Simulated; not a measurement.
# Ti8Cd4, PBE: a self-consistent calculation at fixed positions

Program: an electronic-structure code (development build), plane waves with its own PAW datasets. The cell is strained, with displaced atoms. It was generated, and needn't be a real material.

## Input

Lengths are in Å, energies in eV and positions fractional. Keys for the starting density, mixing and convergence are left out.

```yaml
crystal:
  lattice:
    - [-0.125472, 5.511156, 0.015864]
    - [5.723301, -0.125472, -0.145393]
    - [1.569717, 1.327843, -6.960096]
  atoms:
    - { symbol: Ti, position: [0.159209, 0.157961, 0.350978] }
    - { symbol: Ti, position: [0.162124, 0.67135, 0.346565] }
    - { symbol: Ti, position: [0.669291, 0.172519, 0.349785] }
    - { symbol: Ti, position: [0.661861, 0.656707, 0.35399] }
    - { symbol: Ti, position: [0.334737, 0.329583, 0.651114] }
    - { symbol: Ti, position: [0.334114, 0.830389, 0.645719] }
    - { symbol: Ti, position: [0.833108, 0.343296, 0.650253] }
    - { symbol: Ti, position: [0.840224, 0.848429, 0.652241] }
    - { symbol: Cd, position: [0.995515, 0.010157, 0.00304] }
    - { symbol: Cd, position: [0.996783, 0.494572, 0.00251] }
    - { symbol: Cd, position: [0.504836, 0.00139, 0.007566] }
    - { symbol: Cd, position: [0.503967, 0.496575, 0.996494] }
kpoints:
  mp_grid: { grid: [4, 3, 3], shift: [0.0, 0.0, 0.5] }
magnetization:
  spin_polarized: false
scf:
  occupations: { method: fermi_dirac }
  lower_state_search: "off"
hamiltonian:
  pseudopotentials: { kind: paw }
  xc: pbe
basis:
  ecutwfc: 420
```

## Result

- Free energy: -53015.7042 eV per cell, -4417.9754 eV per atom (its zero depends on the PAW datasets)
- Energy extrapolated to zero smearing: -53015.5392 eV per cell
- Valence electrons: 176
- k-points at the start of the run: 19
- Spin: not polarised

Electrons near each atom are the smooth valence density's integral over a sphere (radii in Å: Ti 1.40, Cd 1.40). The spheres may overlap, only waves up to 11 Å⁻¹ are summed, and the values aren't ionic charges.

| Atom | Electrons |
|---|---|
| Ti 1 | 10.92 |
| Ti 2 | 10.89 |
| Ti 3 | 10.91 |
| Ti 4 | 10.91 |
| Ti 5 | 10.89 |
| Ti 6 | 10.90 |
| Ti 7 | 10.91 |
| Ti 8 | 10.90 |
| Cd 9 | 18.94 |
| Cd 10 | 18.94 |
| Cd 11 | 18.93 |
| Cd 12 | 18.92 |

Long-wave Fourier components of the smooth valence density, as its integral over the cell times exp(-iG·r), in electrons:

| h k l | d, Å | Re | Im |
|---|---|---|---|
| 0 0 1 | 6.921 | 22.6 | -1.08 |
| 0 1 0 | 5.541 | 0.16 | -2.55 |
| 1 0 0 | 5.405 | 0.78 | 1.98 |
| 0 1 1 | 4.970 | -0.01 | -3.11 |
| 1 0 1 | 4.721 | -0.09 | 1.23 |
| 1 -1 0 | 4.056 | -0.06 | 0.02 |
| 1 0 -1 | 3.912 | -0.13 | 1.87 |
| 0 1 -1 | 3.881 | -0.36 | -1.08 |
| 1 1 1 | 3.766 | -2.41 | -0.03 |
| 1 1 0 | 3.706 | 2.50 | -1.57 |
| 1 -1 -1 | 3.559 | 0.47 | 0.42 |
| 0 0 2 | 3.461 | 39.5 | -1.75 |
| 1 -1 1 | 3.443 | -0.70 | 3.31 |
| 0 1 2 | 3.330 | -0.03 | -3.95 |

This state isn't known to be the ground state.
